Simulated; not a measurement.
# Y3Ga3Mg3, PBE: a self-consistent calculation at fixed positions

Program: an electronic-structure code (development build), plane waves with its own PAW datasets. The cell is a slab in vacuum. It was generated, and needn't be a real material.

## Input

Lengths are in Å, energies in eV and positions fractional. Keys for the starting density, mixing and convergence are left out.

```yaml
crystal:
  lattice:
    - [7.318792, 0.0, 0.0]
    - [0.090801, 4.338769, 0.0]
    - [0.0, 0.0, 22.67108992]
  atoms:
    - { symbol: "Y", position: [0.533361, 0.524011, 0.41914403] }
    - { symbol: "Y", position: [0.033775, 0.510262, 0.37492684] }
    - { symbol: "Y", position: [0.913826, 0.546636, 0.53716645] }
    - { symbol: Ga, position: [0.871894, 0.024628, 0.62507317] }
    - { symbol: Ga, position: [0.836262, 0.003436, 0.44010215] }
    - { symbol: Ga, position: [0.3498, 0.532707, 0.53674431] }
    - { symbol: Mg, position: [0.250215, 0.04652, 0.60499244] }
    - { symbol: Mg, position: [0.219773, 0.042097, 0.46005963] }
    - { symbol: Mg, position: [0.59278, 0.031949, 0.53378859] }
kpoints:
  mp_grid: { grid: [3, 4, 1], shift: [0.0, 0.0, 0.0] }
magnetization:
  spin_polarized: false
scf:
  occupations: { method: fermi_dirac }
  lower_state_search: "off"
hamiltonian:
  pseudopotentials: { kind: paw }
  xc: pbe
efield:
  axis: 3
  dipole_correction: true
basis:
  ecutwfc: 420
```

## Result

- Free energy: -28665.2957 eV per cell, -3185.0329 eV per atom (its zero depends on the PAW datasets)
- Energy extrapolated to zero smearing: -28665.1819 eV per cell
- Valence electrons: 102
- k-points at the start of the run: 7
- Spin: not polarised

Electrons near each atom are the smooth valence density's integral over a sphere (radii in Å: Y 1.40, Ga 1.40, Mg 1.40). The spheres may overlap, only waves up to 11 Å⁻¹ are summed, and the values aren't ionic charges.

| Atom | Electrons |
|---|---|
| Y 1 | 8.78 |
| Y 2 | 8.78 |
| Y 3 | 8.85 |
| Ga 4 | 11.79 |
| Ga 5 | 12.08 |
| Ga 6 | 12.04 |
| Mg 7 | 8.82 |
| Mg 8 | 8.95 |
| Mg 9 | 9.00 |

Long-wave Fourier components of the smooth valence density, as its integral over the cell times exp(-iG·r), in electrons:

| h k l | d, Å | Re | Im |
|---|---|---|---|
| 0 0 1 | 22.671 | -88.4 | 2.66 |
| 0 0 2 | 11.335 | 54.9 | -3.84 |
| 0 0 3 | 7.557 | -17.7 | 2.77 |
| 1 0 0 | 7.317 | 9.56 | 1.02 |
| 1 0 1 | 6.963 | -4.61 | -0.30 |
| 1 0 -1 | 6.963 | -5.79 | -0.12 |
| 1 0 2 | 6.148 | -7.43 | -0.78 |
| 1 0 -2 | 6.148 | -2.14 | -2.46 |
| 0 0 4 | 5.668 | -8.18 | -0.09 |
| 1 0 3 | 5.257 | 19.4 | 0.46 |
| 1 0 -3 | 5.257 | 7.51 | 5.87 |
| 0 0 5 | 4.534 | 17.0 | -2.15 |
| 1 0 4 | 4.481 | -23.5 | 2.24 |
| 1 0 -4 | 4.481 | -6.70 | -9.13 |

This state isn't known to be the ground state.
